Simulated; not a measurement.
# PdSe2, a composed functional +U: a self-consistent calculation at fixed positions

Program: an electronic-structure code (development build), plane waves with its own PAW datasets. The cell is a known structure type with other elements put in, at an estimated volume. It was generated, and needn't be a real material.

## Input

Lengths are in Å, energies in eV and positions fractional. Keys for the starting density, mixing and convergence are left out.

```yaml
crystal:
  lattice:
    - [3.297019, 2.021138, 0.0]
    - [3.297019, -2.021138, 0.0]
    - [-0.003247, 0.0, -4.649489]
  atoms:
    - { symbol: Pd, position: [0.0, 0.0, 0.0] }
    - { symbol: Se, position: [0.6879, 0.6879, 0.7111] }
    - { symbol: Se, position: [0.3121, 0.3121, 0.2889] }
kpoints:
  mp_grid: { grid: [5, 5, 4], shift: [0.5, 0.5, 0.5] }
magnetization:
  spin_polarized: false
scf:
  occupations: { method: fermi_dirac }
  lower_state_search: "off"
hamiltonian:
  pseudopotentials: { kind: paw }
  xc:
    exchange: { pbe: { weight: 1.0, kappa: 1.079, mu: 0.2392 } }
    correlation: pbe
  hubbard:
    projectors: all-electron-ortho-atomic
    sites: [{ species: Pd, l: d, u_eff: 2.09 }]
basis:
  ecutwfc: 420
```

## Result

- Free energy: -17957.1881 eV per cell, -5985.7294 eV per atom (its zero depends on the PAW datasets)
- Energy extrapolated to zero smearing: -17957.1615 eV per cell
- Valence electrons: 50
- k-points at the start of the run: 30
- Spin: not polarised

Electrons near each atom are the smooth valence density's integral over a sphere (radii in Å: Pd 1.40, Se 1.40). The spheres may overlap, only waves up to 11 Å⁻¹ are summed, and the values aren't ionic charges.

| Atom | Electrons |
|---|---|
| Pd 1 | 17.33 |
| Se 2 | 14.86 |
| Se 3 | 14.86 |

Eigenvalues of the Hubbard occupation matrices (for one spin):

- Pd 1 4d: 0.78 0.85 0.98 0.98 0.99

Long-wave Fourier components of the smooth valence density, as the integral over the cell of the density times exp(-iG·r), in electrons:

| h k l | d, Å | Re | Im |
|---|---|---|---|
| 0 0 1 | 4.649 | 8.37 | 0.00 |
| 0 1 0 | 3.446 | 3.91 | 0.00 |
| 1 0 0 | 3.446 | 3.91 | 0.00 |
| 1 1 0 | 3.297 | -3.75 | 0.00 |
| 0 1 -1 | 2.769 | 31.1 | 0.00 |
| 1 0 -1 | 2.769 | 31.1 | 0.00 |
| 0 1 1 | 2.768 | -5.62 | 0.00 |
| 1 0 1 | 2.768 | -5.62 | 0.00 |
| 1 1 -1 | 2.690 | 0.35 | 0.00 |
| 1 1 1 | 2.689 | 27.7 | 0.00 |
| 0 0 2 | 2.325 | -6.73 | 0.00 |
| 1 -1 0 | 2.021 | 23.3 | 0.00 |
| 1 2 0 | 1.931 | 20.8 | 0.00 |
| 2 1 0 | 1.931 | 20.8 | 0.00 |

This state isn't known to be the ground state.
